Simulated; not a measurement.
# RbF6PbCr2, PBE: a self-consistent calculation at fixed positions

Program: an electronic-structure code (development build), plane waves with its own PAW datasets. The cell is a known structure type with other elements put in, at an estimated volume. It was generated, and needn't be a real material.

## Input

Lengths are in Å, energies in eV and positions fractional. Keys for the starting density, mixing and convergence are left out.

```yaml
crystal:
  lattice:
    - [0.0, 4.349079, 4.349079]
    - [4.349079, 0.0, 4.349079]
    - [4.349079, 4.349079, 0.0]
  atoms:
    - { symbol: Rb, position: [0.5, 0.5, 0.5] }
    - { symbol: F, position: [0.77, 0.23, 0.23] }
    - { symbol: F, position: [0.23, 0.77, 0.23] }
    - { symbol: F, position: [0.23, 0.77, 0.77] }
    - { symbol: F, position: [0.77, 0.23, 0.77] }
    - { symbol: F, position: [0.23, 0.23, 0.77] }
    - { symbol: F, position: [0.77, 0.77, 0.23] }
    - { symbol: Pb, position: [0.0, 0.0, 0.0] }
    - { symbol: Cr, position: [0.25, 0.25, 0.25] }
    - { symbol: Cr, position: [0.75, 0.75, 0.75] }
kpoints:
  mp_grid: { grid: [4, 4, 4], shift: [0.0, 0.0, 0.0] }
magnetization:
  spin_polarized: false
scf:
  occupations: { method: fermi_dirac }
  lower_state_search: "off"
hamiltonian:
  pseudopotentials: { kind: paw }
  xc: pbe
basis:
  ecutwfc: 420
```

## Result

- Free energy: -26765.0629 eV per cell, -2676.5063 eV per atom (its zero depends on the PAW datasets)
- Energy extrapolated to zero smearing: -26764.4796 eV per cell
- Valence electrons: 93
- k-points at the start of the run: 8
- Spin: not polarised

Electrons near each atom are the smooth valence density's integral over a sphere (radii in Å: Rb 1.40, F 0.96, Pb 1.40, Cr 1.40). The spheres may overlap, only waves up to 11 Å⁻¹ are summed, and the values aren't ionic charges.

| Atom | Electrons |
|---|---|
| Rb 1 | 7.76 |
| F 2 | 6.74 |
| F 3 | 6.74 |
| F 4 | 6.74 |
| F 5 | 6.74 |
| F 6 | 6.74 |
| F 7 | 6.74 |
| Pb 8 | 12.76 |
| Cr 9 | 12.56 |
| Cr 10 | 12.56 |

Long-wave Fourier components of the smooth valence density, as its integral over the cell times exp(-iG·r), in electrons:

| h k l | d, Å | Re | Im |
|---|---|---|---|
| 0 0 1 | 5.022 | 8.84 | 0.00 |
| 0 1 0 | 5.022 | 8.84 | 0.00 |
| 1 0 0 | 5.022 | 8.84 | 0.00 |
| 1 1 1 | 5.022 | 8.84 | 0.00 |
| 0 1 1 | 4.349 | 6.49 | 0.00 |
| 1 0 1 | 4.349 | 6.49 | 0.00 |
| 1 1 0 | 4.349 | 6.49 | 0.00 |
| 0 1 -1 | 3.075 | 20.6 | 0.00 |
| 1 0 -1 | 3.075 | 20.6 | 0.00 |
| 1 1 2 | 3.075 | 20.6 | 0.00 |
| 1 2 1 | 3.075 | 20.6 | 0.00 |
| 1 -1 0 | 3.075 | 20.6 | 0.00 |
| 2 1 1 | 3.075 | 20.6 | 0.00 |
| 0 1 2 | 2.623 | 1.78 | 0.00 |

This state isn't known to be the ground state.
